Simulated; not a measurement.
# F2La2Se2, PBE with spin-orbit coupling: a self-consistent calculation at fixed positions

Program: an electronic-structure code (development build), plane waves with its own PAW datasets. The cell is a known structure type with other elements put in, at an estimated volume. It was generated, and needn't be a real material.

## Input

Lengths are in Å, energies in eV and positions fractional. Keys for the starting density, mixing and convergence are left out.

```yaml
crystal:
  lattice:
    - [4.183613, 0.0, 0.0]
    - [0.0, 4.183613, 0.0]
    - [0.0, 0.0, 7.217815]
  atoms:
    - { symbol: F, position: [0.75, 0.25, 0.0] }
    - { symbol: F, position: [0.25, 0.75, 0.0] }
    - { symbol: La, position: [0.25, 0.25, 0.2305] }
    - { symbol: La, position: [0.75, 0.75, 0.7695] }
    - { symbol: Se, position: [0.25, 0.25, 0.648] }
    - { symbol: Se, position: [0.75, 0.75, 0.352] }
kpoints:
  mp_grid: { grid: [4, 4, 3], shift: [0.5, 0.5, 0.0] }
magnetization:
  noncollinear: true
  spin_orbit: true
scf:
  occupations: { method: fermi_dirac }
hamiltonian:
  pseudopotentials: { kind: paw_fr }
  xc: pbe
basis:
  ecutwfc: 420
```

## Result

- Free energy: -25078.3627 eV per cell, -4179.7271 eV per atom (its zero depends on the PAW datasets)
- Energy extrapolated to zero smearing: -25078.3627 eV per cell
- Valence electrons: 68
- k-points at the start of the run: 6
- Spin: spinor wavefunctions, with every site's spin moment under 0.01 μB

Electrons near each atom are the smooth valence density's integral over a sphere (radii in Å: F 0.96, La 1.40, Se 1.40). The spheres may overlap, only waves up to 11 Å⁻¹ are summed, and the values aren't ionic charges.

| Atom | Electrons |
|---|---|
| F 1 | 6.69 |
| F 2 | 6.69 |
| La 3 | 8.11 |
| La 4 | 8.11 |
| Se 5 | 15.18 |
| Se 6 | 15.18 |

Long-wave Fourier components of the smooth valence density, as its integral over the cell times exp(-iG·r), in electrons:

| h k l | d, Å | Re | Im |
|---|---|---|---|
| 0 0 1 | 7.218 | -2.23 | 0.00 |
| 0 1 1 | 3.619 | 9.22 | 0.00 |
| 0 1 -1 | 3.619 | -9.22 | 0.00 |
| 1 0 1 | 3.619 | 9.22 | 0.00 |
| 1 0 -1 | 3.619 | -9.22 | 0.00 |
| 0 0 2 | 3.609 | -5.22 | 0.00 |
| 1 1 0 | 2.958 | -18.6 | 0.00 |
| 1 -1 0 | 2.958 | 18.6 | 0.00 |
| 1 1 1 | 2.737 | 21.9 | 0.00 |
| 1 1 -1 | 2.737 | 21.9 | 0.00 |
| 1 -1 1 | 2.737 | -21.9 | 0.00 |
| 1 -1 -1 | 2.737 | -21.9 | 0.00 |
| 0 1 2 | 2.733 | -21.2 | 0.00 |
| 0 1 -2 | 2.733 | 21.2 | 0.00 |

This state isn't known to be the ground state.
